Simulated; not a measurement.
# SrPt2, a composed functional: a self-consistent calculation at fixed positions

Program: an electronic-structure code (development build), plane waves with its own PAW datasets. The cell is a known structure type with other elements put in, at an estimated volume. It was generated, and needn't be a real material.

## Input

Lengths are in Å, energies in eV and positions fractional. Keys for the starting density, mixing and convergence are left out.

```yaml
crystal:
  lattice:
    - [0.0, 2.979123, 2.979123]
    - [2.979123, 0.0, 2.979123]
    - [2.979123, 2.979123, 0.0]
  atoms:
    - { symbol: Sr, position: [0.0, 0.0, 0.0] }
    - { symbol: Pt, position: [0.25, 0.25, 0.25] }
    - { symbol: Pt, position: [0.75, 0.75, 0.75] }
kpoints:
  mp_grid: { grid: [3, 3, 3], shift: [0, 0, 0] }
magnetization:
  spin_polarized: false
scf:
  occupations: { method: cold, width: 0.1589 }
hamiltonian:
  pseudopotentials: { kind: paw }
  xc:
    exchange: hjs_pbesol
    correlation: pbesol
    exx: { coeff: 0.164, omega: 0.228 }
basis:
  ecutwfc: 420
```

## Result

The hybrid ran on the mesh above. Its free energy and density were then corrected to a 5×5×5 mesh, by adding the change that a PBEsol run showed between the two meshes.

- Free energy: -28317.8850 eV per cell, -9439.2950 eV per atom (its zero depends on the PAW datasets)
- Valence electrons: 46
- k-points at the start of the run: 4
- Spin: not polarised

Electrons near each atom are the smooth valence density's integral over a sphere (radii in Å: Sr 1.40, Pt 1.40). The spheres may overlap, only waves up to 11 Å⁻¹ are summed, and the values aren't ionic charges.

| Atom | Electrons |
|---|---|
| Sr 1 | 9.01 |
| Pt 2 | 17.23 |
| Pt 3 | 17.23 |

Long-wave Fourier components of the smooth valence density, as its integral over the cell times exp(-iG·r), in electrons:

| h k l | d, Å | Re | Im |
|---|---|---|---|
| 0 0 1 | 3.440 | 5.42 | 0.00 |
| 0 1 0 | 3.440 | 5.42 | 0.00 |
| 1 0 0 | 3.440 | 5.42 | 0.00 |
| 1 1 1 | 3.440 | 5.42 | 0.00 |
| 0 1 1 | 2.979 | -17.1 | 0.00 |
| 1 0 1 | 2.979 | -17.1 | 0.00 |
| 1 1 0 | 2.979 | -17.1 | 0.00 |
| 0 1 -1 | 2.107 | 16.6 | 0.00 |
| 1 0 -1 | 2.107 | 16.6 | 0.00 |
| 1 1 2 | 2.107 | 16.6 | 0.00 |
| 1 2 1 | 2.107 | 16.6 | 0.00 |
| 1 -1 0 | 2.107 | 16.6 | 0.00 |
| 2 1 1 | 2.107 | 16.6 | 0.00 |
| 0 1 2 | 1.796 | 1.62 | 0.00 |

This state isn't known to be the ground state.
